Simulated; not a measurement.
# Fe2Cr4O8, r2SCAN: a self-consistent calculation at fixed positions

Program: an electronic-structure code (development build), plane waves with its own PAW datasets. The cell is strained, with displaced atoms. It was generated, and needn't be a real material.

## Input

Lengths are in Å, energies in eV and positions fractional. Keys for the starting density, mixing and convergence are left out.

```yaml
crystal:
  lattice:
    - [-0.071093, 4.304569, 4.264316]
    - [4.241999, 0.026014, 4.167209]
    - [4.333202, 4.298665, -0.065189]
  atoms:
    - { symbol: Fe, position: [0.136761, 0.121, 0.105366] }
    - { symbol: Fe, position: [0.852746, 0.879741, 0.867361] }
    - { symbol: Cr, position: [0.472922, 0.515117, 0.510044] }
    - { symbol: Cr, position: [0.007937, 0.48575, 0.51352] }
    - { symbol: Cr, position: [0.496219, 0.516648, 0.001336] }
    - { symbol: Cr, position: [0.508247, 0.985835, 0.508314] }
    - { symbol: O, position: [0.267203, 0.254039, 0.265064] }
    - { symbol: O, position: [0.283272, 0.728649, 0.76149] }
    - { symbol: O, position: [0.261846, 0.262384, 0.696388] }
    - { symbol: O, position: [0.771357, 0.283121, 0.739192] }
    - { symbol: O, position: [0.712045, 0.249095, 0.274837] }
    - { symbol: O, position: [0.714242, 0.768638, 0.731443] }
    - { symbol: O, position: [0.270235, 0.710601, 0.262633] }
    - { symbol: O, position: [0.762381, 0.736183, 0.256871] }
kpoints:
  mp_grid: { grid: [4, 4, 4], shift: [0.5, 0.5, 0.5] }
magnetization:
  spin_polarized: false
scf:
  occupations: { method: fermi_dirac }
  lower_state_search: "off"
hamiltonian:
  pseudopotentials: { kind: paw }
  xc: r2scan
basis:
  ecutwfc: 500
```

## Result

- Free energy: -27045.2968 eV per cell, -1931.8069 eV per atom (its zero depends on the PAW datasets)
- Energy extrapolated to zero smearing: -27044.9298 eV per cell
- Valence electrons: 136
- k-points at the start of the run: 32
- Spin: not polarised

Electrons near each atom are the smooth valence density's integral over a sphere (radii in Å: Fe 1.40, Cr 1.40, O 0.95). The spheres may overlap, only waves up to 11 Å⁻¹ are summed, and the values aren't ionic charges.

| Atom | Electrons |
|---|---|
| Fe 1 | 15.42 |
| Fe 2 | 15.75 |
| Cr 3 | 13.63 |
| Cr 4 | 13.93 |
| Cr 5 | 13.77 |
| Cr 6 | 14.01 |
| O 7 | 5.66 |
| O 8 | 5.70 |
| O 9 | 5.76 |
| O 10 | 5.70 |
| O 11 | 5.65 |
| O 12 | 5.78 |
| O 13 | 5.73 |
| O 14 | 5.63 |

Long-wave Fourier components of the smooth valence density, as the integral over the cell of the density times exp(-iG·r), in electrons:

| h k l | d, Å | Re | Im |
|---|---|---|---|
| 1 0 0 | 5.016 | -10.1 | -1.80 |
| 0 0 1 | 5.006 | -7.60 | 3.60 |
| 1 1 1 | 4.906 | 9.69 | -4.28 |
| 0 1 0 | 4.867 | -6.69 | 2.09 |
| 0 1 1 | 4.321 | 1.47 | 2.10 |
| 1 0 1 | 4.288 | -1.72 | 1.57 |
| 1 1 0 | 4.246 | -2.47 | -0.36 |
| 1 0 -1 | 3.087 | 23.1 | 0.53 |
| 1 1 2 | 3.051 | -23.3 | 0.32 |
| 1 -1 0 | 3.036 | 22.7 | 9.35 |
| 2 1 1 | 3.029 | -23.2 | 1.26 |
| 0 1 -1 | 3.006 | 23.2 | 0.86 |
| 1 2 1 | 2.973 | -23.1 | -3.81 |
| 0 1 2 | 2.629 | -28.8 | 0.26 |

This state isn't known to be the ground state. Spin polarisation was switched off, and a magnetic state may lie much lower.
